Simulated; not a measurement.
# F2Cl2Ti2, HSE06: a self-consistent calculation at fixed positions

Program: an electronic-structure code (development build), plane waves with its own PAW datasets. The cell is a known structure type with other elements put in, then strained and with its atoms displaced. It was generated, and needn't be a real material.

## Input

Lengths are in Å, energies in eV and positions fractional. Keys for the starting density, mixing and convergence are left out.

```yaml
crystal:
  lattice:
    - [4.015158, 0.015545, -0.091389]
    - [0.0138, 3.400064, -0.024792]
    - [-0.194195, -0.059344, 8.146001]
  atoms:
    - { symbol: F, position: [0.745664, 0.757572, 0.939575] }
    - { symbol: F, position: [0.246627, 0.256952, 0.051411] }
    - { symbol: Cl, position: [0.243602, 0.236899, 0.672086] }
    - { symbol: Cl, position: [0.742644, 0.759104, 0.333494] }
    - { symbol: Ti, position: [0.246865, 0.761173, 0.881574], spin: 1.0 }
    - { symbol: Ti, position: [0.747025, 0.251068, 0.119447], spin: -1.0 }
kpoints:
  mp_grid: { grid: [5, 5, 3], shift: [0, 0, 0] }
magnetization:
  spin_polarized: true
scf:
  occupations: { method: fermi_dirac, width: 0.1012 }
hamiltonian:
  pseudopotentials: { kind: paw }
  xc: hse06
basis:
  ecutwfc: 420
```

## Result

- Free energy: -8782.5761 eV per cell, -1463.7627 eV per atom (its zero depends on the PAW datasets)
- Energy extrapolated to zero smearing: -8782.5761 eV per cell
- Valence electrons: 52
- k-points at the start of the run: 38
- Spin: collinear
- Total spin moment of the cell: about 0.0 μB

Electrons near each atom are the smooth valence density's integral over a sphere (radii in Å: F 0.96, Cl 1.28, Ti 1.40). The spheres may overlap, only waves up to 11 Å⁻¹ are summed, and the values aren't ionic charges. The spin moments are the program's own, from other spheres that don't overlap.

| Atom | Electrons | Spin moment, μB |
|---|---|---|
| F 1 | 6.82 | 0.00 |
| F 2 | 6.82 | 0.00 |
| Cl 3 | 6.31 | 0.01 |
| Cl 4 | 6.28 | -0.01 |
| Ti 5 | 11.13 | 1.30 |
| Ti 6 | 11.01 | -1.33 |

Long-wave Fourier components of the smooth valence density, as its integral over the cell times exp(-iG·r), in electrons:

| h k l | d, Å | Re | Im |
|---|---|---|---|
| 0 0 1 | 8.139 | 22.4 | 0.43 |
| 0 0 2 | 4.069 | 5.43 | 0.71 |
| 1 0 0 | 4.012 | -0.09 | -0.02 |
| 1 0 -1 | 3.667 | -15.2 | -0.76 |
| 1 0 1 | 3.534 | 14.7 | 0.16 |
| 0 1 0 | 3.400 | 1.12 | 0.00 |
| 0 1 -1 | 3.153 | 7.52 | -0.85 |
| 0 1 1 | 3.121 | -7.26 | 0.47 |
| 1 0 -2 | 2.926 | -1.93 | -0.17 |
| 1 0 2 | 2.793 | 1.96 | -0.42 |
| 0 0 3 | 2.713 | 2.56 | 0.20 |
| 0 1 -2 | 2.628 | 24.2 | -0.87 |
| 1 1 0 | 2.603 | -2.46 | -0.35 |
| 0 1 2 | 2.591 | -24.1 | 0.61 |

This state isn't known to be the ground state. A hybrid can settle in a wrong state on a partly filled d or f shell, so these values are doubtful.
